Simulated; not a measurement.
# Cr4V2C4, PBE: a self-consistent calculation at fixed positions

Program: an electronic-structure code (development build), plane waves with its own PAW datasets. The cell is strained, with displaced atoms. It was generated, and needn't be a real material.

## Input

Lengths are in Å, energies in eV and positions fractional. Keys for the starting density, mixing and convergence are left out.

```yaml
crystal:
  lattice:
    - [2.851979, -0.02634, 0.042089]
    - [1.468831, -4.734073, -0.058605]
    - [-0.103216, -0.120091, -7.334382]
  atoms:
    - { symbol: Cr, position: [0.124583, 0.714992, 0.931135] }
    - { symbol: Cr, position: [0.831036, 0.282704, 0.438036] }
    - { symbol: Cr, position: [0.875166, 0.274498, 0.071752] }
    - { symbol: Cr, position: [0.163273, 0.683701, 0.569438] }
    - { symbol: V, position: [0.429595, 0.177347, 0.743352] }
    - { symbol: V, position: [0.579077, 0.828599, 0.250483] }
    - { symbol: C, position: [0.752695, 0.485785, 0.756256] }
    - { symbol: C, position: [0.25355, 0.493442, 0.253828] }
    - { symbol: C, position: [0.529437, 0.984897, 0.991989] }
    - { symbol: C, position: [0.502329, 0.997232, 0.50953] }
kpoints:
  mp_grid: { grid: [7, 4, 3], shift: [0.0, 0.0, 0.5] }
magnetization:
  spin_polarized: false
scf:
  occupations: { method: fermi_dirac }
  lower_state_search: "off"
hamiltonian:
  pseudopotentials: { kind: paw }
  xc: pbe
basis:
  ecutwfc: 420
```

## Result

- Free energy: -20340.6710 eV per cell, -2034.0671 eV per atom (its zero depends on the PAW datasets)
- Energy extrapolated to zero smearing: -20340.5283 eV per cell
- Valence electrons: 98
- k-points at the start of the run: 43
- Spin: not polarised

Electrons near each atom are the smooth valence density's integral over a sphere (radii in Å: Cr 1.40, V 1.40, C 1.06). The spheres may overlap, only waves up to 11 Å⁻¹ are summed, and the values aren't ionic charges.

| Atom | Electrons |
|---|---|
| Cr 1 | 14.05 |
| Cr 2 | 14.09 |
| Cr 3 | 13.85 |
| Cr 4 | 13.95 |
| V 5 | 13.11 |
| V 6 | 12.78 |
| C 7 | 3.86 |
| C 8 | 3.77 |
| C 9 | 4.14 |
| C 10 | 4.08 |

Long-wave Fourier components of the smooth valence density, as its integral over the cell times exp(-iG·r), in electrons:

| h k l | d, Å | Re | Im |
|---|---|---|---|
| 0 0 1 | 7.329 | -0.80 | 0.75 |
| 0 1 0 | 4.718 | -1.67 | -1.15 |
| 0 1 1 | 4.029 | 2.41 | 0.09 |
| 0 1 -1 | 3.908 | 1.95 | 2.68 |
| 0 0 2 | 3.664 | 8.71 | -1.38 |
| 0 1 2 | 2.942 | -6.20 | 0.38 |
| 0 1 -2 | 2.848 | -2.53 | -0.65 |
| 1 1 0 | 2.743 | 4.84 | 2.60 |
| 1 0 0 | 2.715 | 3.20 | 1.00 |
| 1 1 -1 | 2.585 | 14.3 | -0.60 |
| 1 0 -1 | 2.577 | -10.3 | 0.43 |
| 1 1 1 | 2.554 | -17.1 | -1.23 |
| 1 0 1 | 2.515 | 16.8 | 0.10 |
| 0 0 3 | 2.443 | -0.42 | 0.92 |

This state isn't known to be the ground state.
